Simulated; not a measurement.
# Eu2Si2Zn2, BLYP: a self-consistent calculation at fixed positions

Program: an electronic-structure code (development build), plane waves with its own PAW datasets. The cell is a known structure type with other elements put in, then strained and with its atoms displaced. It was generated, and needn't be a real material.

## Input

Lengths are in Å, energies in eV and positions fractional. Keys for the starting density, mixing and convergence are left out.

```yaml
crystal:
  lattice:
    - [2.207953, 3.80864, 0.020703]
    - [-2.169998, 3.786726, -0.030735]
    - [0.113534, -0.012785, 9.643106]
  atoms:
    - { symbol: Eu, position: [0.992557, 0.992553, 0.004613] }
    - { symbol: Eu, position: [0.010951, 0.993863, 0.504441] }
    - { symbol: Si, position: [0.326957, 0.331436, 0.254769] }
    - { symbol: Si, position: [0.65634, 0.658495, 0.746596] }
    - { symbol: Zn, position: [0.334252, 0.336305, 0.746462] }
    - { symbol: Zn, position: [0.670774, 0.656688, 0.250168] }
kpoints:
  mp_grid: { grid: [5, 5, 2], shift: [0.0, 0.0, 0.0] }
magnetization:
  spin_polarized: false
scf:
  occupations: { method: fermi_dirac }
  lower_state_search: "off"
hamiltonian:
  pseudopotentials: { kind: paw }
  xc: blyp
basis:
  ecutwfc: 420
```

## Result

- Free energy: -25500.2658 eV per cell, -4250.0443 eV per atom (its zero depends on the PAW datasets)
- Energy extrapolated to zero smearing: -25499.8160 eV per cell
- Valence electrons: 66
- k-points at the start of the run: 26
- Spin: not polarised

Electrons near each atom are the smooth valence density's integral over a sphere (radii in Å: Eu 1.40, Si 1.40, Zn 1.40). The spheres may overlap, only waves up to 11 Å⁻¹ are summed, and the values aren't ionic charges.

| Atom | Electrons |
|---|---|
| Eu 1 | 14.64 |
| Eu 2 | 14.64 |
| Si 3 | 3.21 |
| Si 4 | 3.21 |
| Zn 5 | 11.32 |
| Zn 6 | 11.32 |

Long-wave Fourier components of the smooth valence density, as its integral over the cell times exp(-iG·r), in electrons:

| h k l | d, Å | Re | Im |
|---|---|---|---|
| 0 0 1 | 9.641 | -0.46 | -0.02 |
| 0 0 2 | 4.821 | 0.47 | -1.90 |
| 1 0 0 | 3.809 | 11.7 | -0.21 |
| 1 1 0 | 3.797 | 12.1 | 0.51 |
| 0 1 0 | 3.776 | 10.8 | 0.69 |
| 1 0 1 | 3.566 | 13.4 | 1.04 |
| 0 1 -1 | 3.542 | -12.5 | 0.04 |
| 1 1 -1 | 3.537 | 13.3 | 1.03 |
| 1 1 1 | 3.530 | -13.1 | 1.31 |
| 1 0 -1 | 3.520 | -13.0 | 1.87 |
| 0 1 1 | 3.490 | 12.8 | 0.52 |
| 0 0 3 | 3.214 | 0.80 | -0.02 |
| 1 0 2 | 3.017 | 28.6 | -1.21 |
| 0 1 -2 | 3.004 | 29.7 | 1.97 |

This state isn't known to be the ground state.
